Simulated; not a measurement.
# Yb2Zn2Sn2, PBE: a self-consistent calculation at fixed positions

Program: an electronic-structure code (development build), plane waves with its own PAW datasets. The cell matches entry 1527807 of the Crystallography Open Database, at 0.971 times its volume per atom.

## Input

Lengths are in Å, energies in eV and positions fractional. Keys for the starting density, mixing and convergence are left out.

```yaml
crystal:
  lattice:
    - [2.301565, 3.986426, 0.0]
    - [-2.301565, 3.986426, 0.0]
    - [0.0, 0.0, 7.402238]
  atoms:
    - { symbol: Yb, position: [0.0, 0.0, 0.25] }
    - { symbol: Yb, position: [0.0, 0.0, 0.75] }
    - { symbol: Zn, position: [0.3333, 0.3334, 0.0619] }
    - { symbol: Zn, position: [0.6666, 0.6667, 0.5619] }
    - { symbol: Sn, position: [0.3333, 0.3334, 0.4778] }
    - { symbol: Sn, position: [0.6666, 0.6667, 0.9778] }
kpoints:
  mp_grid: { grid: [5, 5, 3], shift: [0.0, 0.0, 0.0] }
magnetization:
  spin_polarized: false
scf:
  occupations: { method: fermi_dirac }
  lower_state_search: "off"
hamiltonian:
  pseudopotentials: { kind: paw }
  xc: pbe
basis:
  ecutwfc: 420
```

## Result

- Free energy: -46279.6610 eV per cell, -7713.2768 eV per atom (its zero depends on the PAW datasets)
- Energy extrapolated to zero smearing: -46279.5740 eV per cell
- Valence electrons: 100
- k-points at the start of the run: 24
- Spin: not polarised

Electrons near each atom are the smooth valence density's integral over a sphere (radii in Å: Yb 1.40, Zn 1.40, Sn 1.40). The spheres may overlap, only waves up to 11 Å⁻¹ are summed, and the values aren't ionic charges.

| Atom | Electrons |
|---|---|
| Yb 1 | 22.05 |
| Yb 2 | 22.05 |
| Zn 3 | 11.27 |
| Zn 4 | 11.27 |
| Sn 5 | 12.41 |
| Sn 6 | 12.41 |

Long-wave Fourier components of the smooth valence density, as its integral over the cell times exp(-iG·r), in electrons:

| h k l | d, Å | Re | Im |
|---|---|---|---|
| 0 1 0 | 3.986 | 18.1 | 0.01 |
| 1 0 0 | 3.986 | 18.1 | -0.01 |
| 1 1 0 | 3.986 | 18.1 | 0.00 |
| 0 0 2 | 3.701 | -4.83 | -7.88 |
| 0 1 1 | 3.510 | -8.27 | 1.25 |
| 0 1 -1 | 3.510 | 8.27 | 1.24 |
| 1 0 1 | 3.510 | -8.27 | 1.24 |
| 1 0 -1 | 3.510 | 8.27 | 1.25 |
| 1 1 1 | 3.510 | 8.27 | -1.25 |
| 1 1 -1 | 3.510 | -8.27 | -1.25 |
| 0 1 2 | 2.712 | -43.6 | 3.52 |
| 0 1 -2 | 2.712 | -43.6 | -3.51 |
| 1 0 2 | 2.712 | -43.6 | 3.51 |
| 1 0 -2 | 2.712 | -43.6 | -3.52 |

This state isn't known to be the ground state.
